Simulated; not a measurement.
# Ge2Al2Ca3, PBE with spin-orbit coupling: a self-consistent calculation at fixed positions

Program: an electronic-structure code (development build), plane waves with its own PAW datasets. The cell is a known structure type with other elements put in, then strained and with its atoms displaced. It was generated, and needn't be a real material.

## Input

Lengths are in Å, energies in eV and positions fractional. Keys for the starting density, mixing and convergence are left out.

```yaml
crystal:
  lattice:
    - [0.085455, -0.184816, 4.509434]
    - [3.734751, 0.132593, 0.072084]
    - [2.133993, 9.076023, -2.58239]
  atoms:
    - { symbol: Ge, position: [0.354005, 0.629815, 0.729384] }
    - { symbol: Ge, position: [0.643129, 0.363575, 0.280689] }
    - { symbol: Al, position: [0.439625, 0.05249, 0.87089] }
    - { symbol: Al, position: [0.572663, 0.917655, 0.141504] }
    - { symbol: Ca, position: [0.98885, 0.511253, 0.993581] }
    - { symbol: Ca, position: [0.177753, 0.788061, 0.365472] }
    - { symbol: Ca, position: [0.808705, 0.187393, 0.62617] }
kpoints:
  mp_grid: { grid: [4, 5, 2], shift: [0.5, 0.5, 0.5] }
magnetization:
  noncollinear: true
  spin_orbit: true
scf:
  occupations: { method: cold, width: 0.158 }
hamiltonian:
  pseudopotentials: { kind: paw_fr }
  xc: pbe
basis:
  ecutwfc: 420
```

## Result

- Free energy: -15117.3272 eV per cell, -2159.6182 eV per atom (its zero depends on the PAW datasets)
- Energy extrapolated to zero smearing: -15117.3268 eV per cell
- Valence electrons: 64
- k-points at the start of the run: 20
- Spin: spinor wavefunctions, with every site's spin moment under 0.01 μB

Electrons near each atom are the smooth valence density's integral over a sphere (radii in Å: Ge 1.40, Al 1.40, Ca 1.40). The spheres may overlap, only waves up to 11 Å⁻¹ are summed, and the values aren't ionic charges.

| Atom | Electrons |
|---|---|
| Ge 1 | 13.34 |
| Ge 2 | 13.38 |
| Al 3 | 2.62 |
| Al 4 | 2.67 |
| Ca 5 | 8.54 |
| Ca 6 | 8.54 |
| Ca 7 | 8.53 |

Long-wave Fourier components of the smooth valence density, as its integral over the cell times exp(-iG·r), in electrons:

| h k l | d, Å | Re | Im |
|---|---|---|---|
| 0 0 1 | 8.877 | -4.23 | 0.05 |
| 1 0 -1 | 4.447 | -5.47 | -0.33 |
| 0 0 2 | 4.439 | -16.2 | 1.98 |
| 1 0 0 | 4.273 | -3.79 | 0.72 |
| 1 0 -2 | 3.733 | 11.8 | 1.34 |
| 0 1 1 | 3.700 | -11.9 | 1.12 |
| 0 1 0 | 3.594 | -14.9 | 0.65 |
| 1 0 1 | 3.443 | 12.4 | -0.50 |
| 0 1 2 | 3.261 | 0.87 | -2.33 |
| 0 1 -1 | 3.054 | 0.92 | 1.03 |
| 0 0 3 | 2.959 | 22.4 | 0.58 |
| 1 1 0 | 2.930 | 23.6 | 1.81 |
| 1 0 -3 | 2.907 | 23.5 | 0.23 |
| 1 -1 -1 | 2.810 | 23.2 | -0.70 |

This state isn't known to be the ground state.
